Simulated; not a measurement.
# Sc3PrBi2, PBE: a self-consistent calculation at fixed positions

Program: an electronic-structure code (development build), plane waves with its own PAW datasets. The cell is a known structure type with other elements put in, then strained and with its atoms displaced. It was generated, and needn't be a real material.

## Input

Lengths are in Å, energies in eV and positions fractional. Keys for the starting density, mixing and convergence are left out.

```yaml
crystal:
  lattice:
    - [2.494374, 4.218411, 0.006887]
    - [-2.442198, 4.188287, 0.013042]
    - [-0.009805, 0.01833, 7.748699]
  atoms:
    - { symbol: Sc, position: [0.286082, 0.350364, 0.634375] }
    - { symbol: Sc, position: [0.680613, 0.679712, 0.358705] }
    - { symbol: Sc, position: [0.967285, 0.061148, 0.49096] }
    - { symbol: Pr, position: [0.02101, 0.94406, 0.963163] }
    - { symbol: Bi, position: [0.39912, 0.313693, 0.257648] }
    - { symbol: Bi, position: [0.649773, 0.640953, 0.749568] }
kpoints:
  mp_grid: { grid: [4, 4, 3], shift: [0.0, 0.0, 0.0] }
magnetization:
  spin_polarized: false
scf:
  occupations: { method: fermi_dirac }
  lower_state_search: "off"
hamiltonian:
  pseudopotentials: { kind: paw }
  xc: pbe
basis:
  ecutwfc: 420
```

## Result

- Free energy: -38136.3097 eV per cell, -6356.0516 eV per atom (its zero depends on the PAW datasets)
- Energy extrapolated to zero smearing: -38135.9389 eV per cell
- Valence electrons: 76
- k-points at the start of the run: 26
- Spin: not polarised

Electrons near each atom are the smooth valence density's integral over a sphere (radii in Å: Sc 1.40, Pr 1.40, Bi 1.40). The spheres may overlap, only waves up to 11 Å⁻¹ are summed, and the values aren't ionic charges.

| Atom | Electrons |
|---|---|
| Sc 1 | 9.69 |
| Sc 2 | 9.69 |
| Sc 3 | 9.67 |
| Pr 4 | 10.40 |
| Bi 5 | 13.06 |
| Bi 6 | 13.07 |

Long-wave Fourier components of the smooth valence density, as its integral over the cell times exp(-iG·r), in electrons:

| h k l | d, Å | Re | Im |
|---|---|---|---|
| 0 0 1 | 7.749 | -12.6 | 1.77 |
| 1 0 0 | 4.280 | -4.08 | 2.31 |
| 0 1 0 | 4.234 | -3.99 | -1.02 |
| 1 1 0 | 4.203 | 0.27 | 0.31 |
| 0 0 2 | 3.874 | -7.96 | 5.08 |
| 1 0 1 | 3.747 | 0.58 | 2.92 |
| 1 0 -1 | 3.746 | 5.79 | -6.28 |
| 0 1 1 | 3.723 | -2.60 | 3.39 |
| 0 1 -1 | 3.708 | 12.3 | 7.40 |
| 1 1 1 | 3.702 | 15.6 | 3.39 |
| 1 1 -1 | 3.687 | -3.76 | 1.26 |
| 1 0 2 | 2.873 | 11.0 | -0.15 |
| 1 0 -2 | 2.872 | 32.4 | -2.64 |
| 0 1 2 | 2.865 | 8.37 | 3.44 |

This state isn't known to be the ground state.
